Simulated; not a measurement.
# Pt4Zr3NGe4, r2SCAN: a self-consistent calculation at fixed positions

Program: an electronic-structure code (development build), plane waves with its own PAW datasets. The cell is a crystal's, with a point defect. It was generated, and needn't be a real material.

## Input

Lengths are in Å, energies in eV and positions fractional. Keys for the starting density, mixing and convergence are left out.

```yaml
crystal:
  lattice:
    - [6.386453, -0.005579, 0.015697]
    - [-0.003331, 3.799365, -0.003463]
    - [0.018071, -0.006678, 7.423753]
  atoms:
    - { symbol: Pt, position: [0.136764, 0.258138, 0.081394] }
    - { symbol: Pt, position: [0.319956, 0.753963, 0.548139] }
    - { symbol: Pt, position: [0.670586, 0.228427, 0.392258] }
    - { symbol: Pt, position: [0.891892, 0.69779, 0.917072] }
    - { symbol: Zr, position: [0.007578, 0.264787, 0.68211] }
    - { symbol: "N", position: [0.472311, 0.771661, 0.17044] }
    - { symbol: Zr, position: [0.508333, 0.228692, 0.804621] }
    - { symbol: Zr, position: [0.970416, 0.859963, 0.328339] }
    - { symbol: Ge, position: [0.264517, 0.228864, 0.403562] }
    - { symbol: Ge, position: [0.205462, 0.705929, 0.8713] }
    - { symbol: Ge, position: [0.744904, 0.251512, 0.100772] }
    - { symbol: Ge, position: [0.718126, 0.836417, 0.60335] }
kpoints:
  mp_grid: { grid: [3, 5, 3], shift: [0.0, 0.0, 0.0] }
magnetization:
  spin_polarized: false
scf:
  occupations: { method: tetrahedron }
  lower_state_search: "off"
hamiltonian:
  pseudopotentials: { kind: paw }
  xc: r2scan
basis:
  ecutwfc: 500
```

## Result

- Free energy: -80324.4811 eV per cell, -6693.7068 eV per atom (its zero depends on the PAW datasets)
- Valence electrons: 169
- k-points at the start of the run: 23
- Spin: not polarised

Electrons near each atom are the smooth valence density's integral over a sphere (radii in Å: Pt 1.40, Zr 1.40, N 1.02, Ge 1.40). The spheres may overlap, only waves up to 11 Å⁻¹ are summed, and the values aren't ionic charges.

| Atom | Electrons |
|---|---|
| Pt 1 | 17.40 |
| Pt 2 | 17.69 |
| Pt 3 | 17.61 |
| Pt 4 | 17.85 |
| Zr 5 | 10.49 |
| N 6 | 4.31 |
| Zr 7 | 10.21 |
| Zr 8 | 10.58 |
| Ge 9 | 14.16 |
| Ge 10 | 14.39 |
| Ge 11 | 13.72 |
| Ge 12 | 13.96 |

Long-wave Fourier components of the smooth valence density, as its integral over the cell times exp(-iG·r), in electrons:

| h k l | d, Å | Re | Im |
|---|---|---|---|
| 0 0 1 | 7.424 | -5.06 | 2.96 |
| 1 0 0 | 6.386 | 13.2 | -1.15 |
| 1 0 1 | 4.853 | 25.7 | 3.34 |
| 1 0 -1 | 4.830 | 17.3 | 1.15 |
| 0 1 0 | 3.799 | 6.92 | -7.74 |
| 0 0 2 | 3.712 | 19.1 | 7.51 |
| 0 1 -1 | 3.385 | 12.7 | 2.98 |
| 0 1 1 | 3.380 | -41.1 | -9.13 |
| 1 -1 0 | 3.268 | -9.70 | 1.35 |
| 1 1 0 | 3.263 | 1.74 | 11.5 |
| 1 0 2 | 3.216 | 7.94 | -2.83 |
| 1 0 -2 | 3.202 | -5.29 | -7.39 |
| 2 0 0 | 3.193 | -28.7 | -6.79 |
| 1 -1 1 | 2.995 | -4.10 | -13.8 |

This state isn't known to be the ground state.
